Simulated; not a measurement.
# CoFe, LDA with spin-orbit coupling: a self-consistent calculation at fixed positions

Program: an electronic-structure code (development build), plane waves with its own PAW datasets. The cell is a known structure type with other elements put in, at an estimated volume. It was generated, and needn't be a real material.

## Input

Lengths are in Å, energies in eV and positions fractional. Keys for the starting density, mixing and convergence are left out.

```yaml
crystal:
  lattice:
    - [2.91314523, 0.0, 0.0]
    - [0.0, 2.91314523, 0.0]
    - [0.0, 0.0, 2.91314523]
  atoms:
    - { symbol: Co, position: [0.0, 0.0, 0.0], spin: 2.42, spin_axis: [0.0, 0.0, 1.0] }
    - { symbol: Fe, position: [0.5, 0.5, 0.5], spin: 3.23, spin_axis: [0.86603, 0.0, 0.5] }
kpoints:
  mp_grid: { grid: [6, 6, 6], shift: [0.5, 0.5, 0.5] }
magnetization:
  noncollinear: true
  spin_orbit: true
scf:
  occupations: { method: fermi_dirac }
hamiltonian:
  pseudopotentials: { kind: paw_fr }
  xc: lda
basis:
  ecutwfc: 420
```

## Result

The moments were held by a constraint that the input above leaves out: spin_locking {"lock_directions": true}.

- Free energy: -9482.4772 eV per cell, -4741.2386 eV per atom (its zero depends on the PAW datasets)
- Energy extrapolated to zero smearing: -9482.4318 eV per cell
- Valence electrons: 33
- k-points at the start of the run: 54
- Spin: spinor wavefunctions
- Total spin moment of the cell: about (2.4, 0.0, 2.9) μB

Electrons near each atom are the smooth valence density's integral over a sphere (radii in Å: Co 1.39, Fe 1.40). The spheres may overlap, only waves up to 11 Å⁻¹ are summed, and the values aren't ionic charges. The spin moments are the program's own, under a smooth weight round each atom that overlaps its neighbours', so an atom can show some of a neighbour's spin and they needn't add up to the total.

| Atom | Electrons | Spin moment (x, y, z), μB |
|---|---|---|
| Co 1 | 16.85 | 0.06, 0.00, 1.56 |
| Fe 2 | 15.85 | 2.25, 0.00, 1.31 |

Long-wave Fourier components of the smooth valence density, as its integral over the cell times exp(-iG·r), in electrons:

| h k l | d, Å | Re | Im |
|---|---|---|---|
| 0 0 1 | 2.913 | 1.18 | 0.00 |
| 0 1 0 | 2.913 | 1.18 | 0.00 |
| 1 0 0 | 2.913 | 1.18 | 0.00 |
| 0 1 1 | 2.060 | 18.3 | 0.00 |
| 0 1 -1 | 2.060 | 18.3 | 0.00 |
| 1 0 1 | 2.060 | 18.3 | 0.00 |
| 1 0 -1 | 2.060 | 18.3 | 0.00 |
| 1 1 0 | 2.060 | 18.3 | 0.00 |
| 1 -1 0 | 2.060 | 18.3 | 0.00 |
| 1 1 1 | 1.682 | 1.15 | 0.00 |
| 1 1 -1 | 1.682 | 1.15 | 0.00 |
| 1 -1 1 | 1.682 | 1.15 | 0.00 |
| 1 -1 -1 | 1.682 | 1.15 | 0.00 |
| 0 0 2 | 1.457 | 12.4 | 0.00 |
